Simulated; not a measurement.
# Gd2O2I2, PBE: a self-consistent calculation at fixed positions

Program: an electronic-structure code (development build), plane waves with its own PAW datasets. The cell is a known structure type with other elements put in, then strained and with its atoms displaced. It was generated, and needn't be a real material.

## Input

Lengths are in Å, energies in eV and positions fractional. Keys for the starting density, mixing and convergence are left out.

```yaml
crystal:
  lattice:
    - [4.016539, -0.006572, -0.00849]
    - [-0.006572, 4.006299, -0.017838]
    - [-0.01926, -0.040465, 9.162837]
  atoms:
    - { symbol: Gd, position: [0.001659, 0.479153, 0.122923] }
    - { symbol: Gd, position: [0.496976, 0.010929, 0.873941] }
    - { symbol: O, position: [0.990059, 0.031986, 0.99545] }
    - { symbol: O, position: [0.486907, 0.505352, 0.995119] }
    - { symbol: I, position: [0.99298, 0.505641, 0.670285] }
    - { symbol: I, position: [0.477242, 0.005211, 0.326744] }
kpoints:
  mp_grid: { grid: [5, 5, 2], shift: [0.5, 0.5, 0.5] }
magnetization:
  spin_polarized: false
scf:
  occupations: { method: fermi_dirac }
  lower_state_search: "off"
hamiltonian:
  pseudopotentials: { kind: paw }
  xc: pbe
basis:
  ecutwfc: 420
```

## Result

- Free energy: -34821.0604 eV per cell, -5803.5101 eV per atom (its zero depends on the PAW datasets)
- Energy extrapolated to zero smearing: -34820.2795 eV per cell
- Valence electrons: 82
- k-points at the start of the run: 25
- Spin: not polarised

Electrons near each atom are the smooth valence density's integral over a sphere (radii in Å: Gd 1.40, O 0.95, I 1.40). The spheres may overlap, only waves up to 11 Å⁻¹ are summed, and the values aren't ionic charges.

| Atom | Electrons |
|---|---|
| Gd 1 | 15.90 |
| Gd 2 | 15.88 |
| O 3 | 5.69 |
| O 4 | 5.67 |
| I 5 | 15.12 |
| I 6 | 15.12 |

Long-wave Fourier components of the smooth valence density, as the integral over the cell of the density times exp(-iG·r), in electrons:

| h k l | d, Å | Re | Im |
|---|---|---|---|
| 0 0 1 | 9.162 | 20.3 | 0.45 |
| 0 0 2 | 4.581 | -3.76 | 0.37 |
| 1 0 0 | 4.016 | 0.13 | -1.72 |
| 0 1 0 | 4.006 | -0.04 | -3.40 |
| 1 0 -1 | 3.684 | 1.81 | -3.45 |
| 0 1 -1 | 3.683 | 1.18 | 1.25 |
| 1 0 1 | 3.673 | -1.96 | 3.80 |
| 0 1 1 | 3.659 | -1.22 | -6.42 |
| 0 0 3 | 3.054 | 14.5 | 0.95 |
| 0 1 -2 | 3.029 | -0.80 | -38.8 |
| 1 0 -2 | 3.026 | -0.99 | 38.6 |
| 1 0 2 | 3.014 | 2.35 | -37.4 |
| 0 1 2 | 3.003 | -0.85 | 36.9 |
| 1 -1 0 | 2.841 | -30.3 | -0.26 |

This state isn't known to be the ground state. Spin polarisation was switched off, and a magnetic state may lie much lower.
